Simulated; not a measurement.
# F12Zn2Sn2, PBE: a self-consistent calculation at fixed positions

Program: an electronic-structure code (development build), plane waves with its own PAW datasets. The cell is a slab in vacuum. It was generated, and needn't be a real material.

## Input

Lengths are in Å, energies in eV and positions fractional. Keys for the starting density, mixing and convergence are left out.

```yaml
crystal:
  lattice:
    - [5.108117, 0.0, 0.0]
    - [2.56387, 4.851577, 0.0]
    - [0.0, 0.0, 24.32263582]
  atoms:
    - { symbol: F, position: [0.672687, 0.081346, 0.45371971] }
    - { symbol: F, position: [0.363979, 0.791862, 0.6284651] }
    - { symbol: F, position: [0.087049, 0.142104, 0.39115283] }
    - { symbol: F, position: [0.687795, 0.907701, 0.55381107] }
    - { symbol: F, position: [0.53175, 0.227183, 0.34767579] }
    - { symbol: F, position: [0.147469, 0.926614, 0.52438907] }
    - { symbol: F, position: [0.694803, 0.51419, 0.48127688] }
    - { symbol: F, position: [0.3088, 0.262012, 0.65232421] }
    - { symbol: F, position: [0.683825, 0.690222, 0.37884978] }
    - { symbol: F, position: [0.352914, 0.398988, 0.55477771] }
    - { symbol: F, position: [0.244009, 0.617102, 0.41475918] }
    - { symbol: F, position: [0.832534, 0.389268, 0.59514118] }
    - { symbol: Zn, position: [0.22532, 0.300553, 0.47164131] }
    - { symbol: Zn, position: [0.872366, 0.048208, 0.64711939] }
    - { symbol: Sn, position: [0.86973, 0.933811, 0.38105914] }
    - { symbol: Sn, position: [0.547567, 0.620039, 0.55341313] }
kpoints:
  mp_grid: { grid: [4, 4, 1], shift: [0.0, 0.5, 0.0] }
magnetization:
  spin_polarized: false
scf:
  occupations: { method: fermi_dirac }
hamiltonian:
  pseudopotentials: { kind: paw }
  xc: pbe
basis:
  ecutwfc: 420
```

## Result

- Free energy: -28383.1578 eV per cell, -1773.9474 eV per atom (its zero depends on the PAW datasets)
- Energy extrapolated to zero smearing: -28383.1545 eV per cell
- Valence electrons: 136
- k-points at the start of the run: 8
- Spin: not polarised

Electrons near each atom are the smooth valence density's integral over a sphere (radii in Å: F 0.96, Zn 1.40, Sn 1.40). The spheres may overlap, only waves up to 11 Å⁻¹ are summed, and the values aren't ionic charges.

| Atom | Electrons |
|---|---|
| F 1 | 6.72 |
| F 2 | 6.67 |
| F 3 | 6.69 |
| F 4 | 6.69 |
| F 5 | 6.70 |
| F 6 | 6.67 |
| F 7 | 6.73 |
| F 8 | 6.52 |
| F 9 | 6.66 |
| F 10 | 6.74 |
| F 11 | 6.65 |
| F 12 | 6.85 |
| Zn 13 | 10.63 |
| Zn 14 | 10.44 |
| Sn 15 | 12.72 |
| Sn 16 | 13.49 |

Long-wave Fourier components of the smooth valence density, as the integral over the cell of the density times exp(-iG·r), in electrons:

| h k l | d, Å | Re | Im |
|---|---|---|---|
| 0 0 1 | 24.323 | -111 | 1.64 |
| 0 0 2 | 12.161 | 51.6 | -1.14 |
| 0 0 3 | 8.107 | 5.56 | -0.58 |
| 0 0 4 | 6.081 | -31.3 | 0.05 |
| 0 0 5 | 4.864 | 22.2 | 5.02 |
| 0 1 0 | 4.852 | 7.52 | -6.33 |
| 0 1 1 | 4.758 | -1.01 | 1.10 |
| 0 1 -1 | 4.758 | -3.10 | 5.37 |
| 1 1 0 | 4.524 | 9.19 | 5.81 |
| 1 0 0 | 4.516 | -8.98 | 7.25 |
| 0 1 2 | 4.506 | -9.37 | 7.87 |
| 0 1 -2 | 4.506 | -10.2 | -2.94 |
| 1 1 1 | 4.447 | 3.25 | 3.42 |
| 1 1 -1 | 4.447 | -16.3 | -7.35 |

This state isn't known to be the ground state.
